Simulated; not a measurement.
# Ag3CuO4, r2SCAN: a self-consistent calculation at fixed positions

Program: an electronic-structure code (development build), plane waves with its own PAW datasets. The cell is a known structure type with other elements put in, at an estimated volume. It was generated, and needn't be a real material.

## Input

Lengths are in Å, energies in eV and positions fractional. Keys for the starting density, mixing and convergence are left out.

```yaml
crystal:
  lattice:
    - [0.0, 5.02372486, 0.0]
    - [5.02372486, 0.0, 0.0]
    - [2.51186192, 2.51186192, -4.90674421]
  atoms:
    - { symbol: Ag, position: [0.5, 0.5, 0.0] }
    - { symbol: Cu, position: [0.0, 0.0, 0.0] }
    - { symbol: Ag, position: [0.25, 0.75, 0.5] }
    - { symbol: Ag, position: [0.75, 0.25, 0.5] }
    - { symbol: O, position: [0.0989, 0.7005, 0.2006] }
    - { symbol: O, position: [0.2995, 0.2995, 0.7994] }
    - { symbol: O, position: [0.7005, 0.0989, 0.2006] }
    - { symbol: O, position: [0.9011, 0.9011, 0.7994] }
kpoints:
  mp_grid: { grid: [4, 4, 4], shift: [0.0, 0.0, 0.0] }
magnetization:
  spin_polarized: false
scf:
  occupations: { method: fermi_dirac }
  lower_state_search: "off"
hamiltonian:
  pseudopotentials: { kind: paw }
  xc: r2scan
basis:
  ecutwfc: 500
```

## Result

- Free energy: -31706.4951 eV per cell, -3963.3119 eV per atom (its zero depends on the PAW datasets)
- Energy extrapolated to zero smearing: -31706.4092 eV per cell
- Valence electrons: 100
- k-points at the start of the run: 13
- Spin: not polarised

Electrons near each atom are the smooth valence density's integral over a sphere (radii in Å: Ag 1.40, Cu 1.40, O 0.95). The spheres may overlap, only waves up to 11 Å⁻¹ are summed, and the values aren't ionic charges.

| Atom | Electrons |
|---|---|
| Ag 1 | 17.81 |
| Cu 2 | 20.85 |
| Ag 3 | 17.84 |
| Ag 4 | 17.84 |
| O 5 | 5.60 |
| O 6 | 5.60 |
| O 7 | 5.60 |
| O 8 | 5.60 |

Long-wave Fourier components of the smooth valence density, as its integral over the cell times exp(-iG·r), in electrons:

| h k l | d, Å | Re | Im |
|---|---|---|---|
| 0 0 1 | 4.907 | 7.41 | 0.00 |
| 0 1 0 | 4.472 | 6.26 | 0.00 |
| 1 0 0 | 4.472 | 6.26 | 0.00 |
| 1 0 1 | 4.472 | 6.26 | 0.00 |
| 0 1 1 | 4.472 | 6.26 | 0.00 |
| 1 -1 0 | 3.552 | 3.15 | 0.00 |
| 1 1 1 | 3.552 | 3.15 | 0.00 |
| 1 -1 1 | 2.877 | 51.3 | 14.9 |
| 1 1 0 | 2.877 | 51.3 | 14.9 |
| 1 1 2 | 2.877 | 51.3 | -14.9 |
| 1 -1 -1 | 2.877 | 51.3 | -14.9 |
| 1 0 2 | 2.741 | 0.21 | 0.00 |
| 0 1 2 | 2.741 | 0.21 | 0.00 |
| 0 1 -1 | 2.741 | 0.21 | 0.00 |

This state isn't known to be the ground state.
